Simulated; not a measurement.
# K2O4Yb2, PBE +U: a self-consistent calculation at fixed positions

Program: an electronic-structure code (development build), plane waves with its own PAW datasets. The cell is a known structure type with other elements put in, at an estimated volume. It was generated, and needn't be a real material.

## Input

Lengths are in Å, energies in eV and positions fractional. Keys for the starting density, mixing and convergence are left out.

```yaml
crystal:
  lattice:
    - [0.0, 5.705654, 0.0]
    - [-1.647084, 0.950942, 6.195481]
    - [1.647084, 0.950942, 6.195481]
  atoms:
    - { symbol: K, position: [0.0, 0.0, 0.0] }
    - { symbol: K, position: [0.5, 0.5, 0.5] }
    - { symbol: O, position: [0.3885, 0.8345, 0.8345] }
    - { symbol: O, position: [0.8885, 0.3345, 0.3345] }
    - { symbol: O, position: [0.1115, 0.6655, 0.6655] }
    - { symbol: O, position: [0.6115, 0.1655, 0.1655] }
    - { symbol: Yb, position: [0.25, 0.25, 0.25], spin: 1.0 }
    - { symbol: Yb, position: [0.75, 0.75, 0.75], spin: -1.0 }
kpoints:
  mp_grid: { grid: [3, 6, 6], shift: [0.0, 0.5, 0.5] }
magnetization:
  spin_polarized: true
scf:
  occupations: { method: fermi_dirac }
hamiltonian:
  pseudopotentials: { kind: paw }
  xc: pbe
  hubbard:
    sites: [{ species: Yb, l: f, u_eff: 6.29 }]
    projectors: all-electron-ortho-atomic
basis:
  ecutwfc: 420
```

## Result

- Free energy: -32942.7383 eV per cell, -4117.8423 eV per atom (its zero depends on the PAW datasets)
- Energy extrapolated to zero smearing: -32942.7383 eV per cell
- Valence electrons: 90
- k-points at the start of the run: 33
- Spin: collinear
- Total spin moment of the cell: about 0.0 μB

Electrons near each atom are the smooth valence density's integral over a sphere (radii in Å: K 1.40, O 0.95, Yb 1.40). The spheres may overlap, only waves up to 11 Å⁻¹ are summed, and the values aren't ionic charges. The spin moments are the program's own, from other spheres that don't overlap.

| Atom | Electrons | Spin moment, μB |
|---|---|---|
| K 1 | 7.92 | 0.00 |
| K 2 | 7.92 | 0.00 |
| O 3 | 5.76 | 0.00 |
| O 4 | 5.76 | 0.00 |
| O 5 | 5.76 | 0.00 |
| O 6 | 5.76 | 0.00 |
| Yb 7 | 22.46 | 0.96 |
| Yb 8 | 22.46 | -0.96 |

Long-wave Fourier components of the smooth valence density, as its integral over the cell times exp(-iG·r), in electrons:

| h k l | d, Å | Re | Im |
|---|---|---|---|
| 0 1 1 | 6.196 | -39.0 | 0.00 |
| 0 2 2 | 3.098 | 33.6 | 0.00 |
| 1 0 1 | 2.820 | -18.8 | 0.00 |
| 1 1 0 | 2.820 | -18.8 | 0.00 |
| 2 0 0 | 2.820 | -18.8 | 0.00 |
| 1 0 -1 | 2.727 | 23.7 | 0.00 |
| 1 -1 0 | 2.727 | 23.7 | 0.00 |
| 2 1 1 | 2.727 | 23.7 | 0.00 |
| 1 1 2 | 2.431 | 48.4 | 0.00 |
| 1 2 1 | 2.431 | 48.4 | 0.00 |
| 2 -1 -1 | 2.431 | 48.4 | 0.00 |
| 1 -1 -2 | 2.263 | -8.66 | 0.00 |
| 1 -2 -1 | 2.263 | -8.66 | 0.00 |
| 2 2 2 | 2.263 | -8.66 | 0.00 |

This state isn't known to be the ground state.
